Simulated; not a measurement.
# SO4Zn, a composed functional: a self-consistent calculation at fixed positions

Program: an electronic-structure code (development build), plane waves with its own PAW datasets. The cell is strained, with displaced atoms. It was generated, and needn't be a real material.

## Input

Lengths are in Å, energies in eV and positions fractional. Keys for the starting density, mixing and convergence are left out.

```yaml
crystal:
  lattice:
    - [8.4e-05, 3.630814, 3.630929]
    - [3.630735, -7.2e-05, 3.631086]
    - [3.630859, 3.631094, -0.000196]
  atoms:
    - { symbol: S, position: [0.98759, 0.999895, 0.022134] }
    - { symbol: O, position: [0.875161, 0.877056, 0.891816] }
    - { symbol: O, position: [0.879394, 0.871401, 0.361944] }
    - { symbol: O, position: [0.381151, 0.850043, 0.897882] }
    - { symbol: O, position: [0.880345, 0.351005, 0.876633] }
    - { symbol: Zn, position: [0.739138, 0.766151, 0.743487] }
kpoints:
  mp_grid: { grid: [4, 4, 4], shift: [0.0, 0.0, 0.0] }
magnetization:
  spin_polarized: false
scf:
  occupations: { method: fermi_dirac }
  lower_state_search: "off"
hamiltonian:
  pseudopotentials: { kind: paw }
  xc: { exchange: r2scan, correlation: pbe }
basis:
  ecutwfc: 500
```

## Result

- Free energy: -6498.9651 eV per cell, -1083.1609 eV per atom (its zero depends on the PAW datasets)
- Energy extrapolated to zero smearing: -6498.9651 eV per cell
- Valence electrons: 42
- k-points at the start of the run: 36
- Spin: not polarised

Electrons near each atom are the smooth valence density's integral over a sphere (radii in Å: S 1.32, O 0.95, Zn 1.40). The spheres may overlap, only waves up to 11 Å⁻¹ are summed, and the values aren't ionic charges.

| Atom | Electrons |
|---|---|
| S 1 | 9.42 |
| O 2 | 6.09 |
| O 3 | 6.26 |
| O 4 | 6.09 |
| O 5 | 6.09 |
| Zn 6 | 15.33 |

Long-wave Fourier components of the smooth valence density, as its integral over the cell times exp(-iG·r), in electrons:

| h k l | d, Å | Re | Im |
|---|---|---|---|
| 0 0 1 | 4.193 | 11.7 | 15.3 |
| 0 1 0 | 4.193 | 11.8 | 17.1 |
| 1 1 1 | 4.193 | 11.9 | -16.2 |
| 1 0 0 | 4.192 | 10.2 | 17.1 |
| 1 1 0 | 3.631 | -4.95 | 0.57 |
| 1 0 1 | 3.631 | -6.06 | -1.12 |
| 0 1 1 | 3.631 | -4.48 | 0.30 |
| 0 1 -1 | 2.568 | 8.93 | 0.26 |
| 1 1 2 | 2.567 | 9.21 | 0.03 |
| 1 0 -1 | 2.567 | 9.16 | 0.91 |
| 1 2 1 | 2.567 | 9.30 | -0.42 |
| 2 1 1 | 2.567 | 9.19 | 1.87 |
| 1 -1 0 | 2.567 | 9.22 | 2.86 |
| 1 1 -1 | 2.190 | -2.77 | 1.84 |

This state isn't known to be the ground state.
